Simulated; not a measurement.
# TlRh2Hf, PBEsol: a self-consistent calculation at fixed positions

Program: an electronic-structure code (development build), plane waves with its own PAW datasets. The cell is a known structure type with other elements put in, then strained and with its atoms displaced. It was generated, and needn't be a real material.

## Input

Lengths are in Å, energies in eV and positions fractional. Keys for the starting density, mixing and convergence are left out.

```yaml
crystal:
  lattice:
    - [0.031535, 3.334706, 3.366596]
    - [3.346267, 0.015638, 3.382492]
    - [3.350601, 3.354937, 0.011305]
  atoms:
    - { symbol: Tl, position: [0.02912, 0.030843, 0.930483] }
    - { symbol: Rh, position: [0.259725, 0.254144, 0.319335], spin: 1, spin_axis: [-0.98627, 0.16501, 0.00646] }
    - { symbol: Rh, position: [0.698007, 0.814436, 0.740296], spin: 1, spin_axis: [0.72395, -0.13531, 0.67645] }
    - { symbol: Hf, position: [0.454422, 0.454933, 0.606071] }
kpoints:
  mp_grid: { grid: [5, 5, 5], shift: [0.0, 0.0, 0.5] }
magnetization:
  noncollinear: true
  spin_orbit: false
scf:
  occupations: { method: fermi_dirac, width: 0.0154 }
hamiltonian:
  pseudopotentials: { kind: paw }
  xc: pbesol
basis:
  ecutwfc: 420
```

## Result

- Free energy: -39571.0980 eV per cell, -9892.7745 eV per atom (its zero depends on the PAW datasets)
- Energy extrapolated to zero smearing: -39571.0966 eV per cell
- Valence electrons: 73
- k-points at the start of the run: 63
- Spin: spinor wavefunctions, with every site's spin moment under 0.01 μB

Electrons near each atom are the smooth valence density's integral over a sphere (radii in Å: Tl 1.40, Rh 1.40, Hf 1.40). The spheres may overlap, only waves up to 11 Å⁻¹ are summed, and the values aren't ionic charges.

| Atom | Electrons |
|---|---|
| Tl 1 | 11.65 |
| Rh 2 | 16.38 |
| Rh 3 | 16.32 |
| Hf 4 | 24.04 |

Long-wave Fourier components of the smooth valence density, as its integral over the cell times exp(-iG·r), in electrons:

| h k l | d, Å | Re | Im |
|---|---|---|---|
| 1 1 1 | 3.886 | -5.02 | 0.72 |
| 0 0 1 | 3.869 | -14.0 | 17.2 |
| 0 1 0 | 3.862 | -5.91 | -8.31 |
| 1 0 0 | 3.838 | -15.5 | -7.85 |
| 1 1 0 | 3.369 | -0.53 | 9.18 |
| 1 0 1 | 3.337 | 3.60 | -3.83 |
| 0 1 1 | 3.332 | 3.23 | 4.09 |
| 1 2 1 | 2.379 | 34.0 | -5.85 |
| 0 1 -1 | 2.372 | 27.7 | 8.36 |
| 1 1 2 | 2.371 | 28.1 | -14.1 |
| 2 1 1 | 2.369 | 34.2 | 0.03 |
| 1 0 -1 | 2.360 | 28.3 | 14.2 |
| 1 -1 0 | 2.345 | 33.7 | 5.38 |
| 2 2 1 | 2.033 | -10.5 | -5.69 |

This state isn't known to be the ground state.
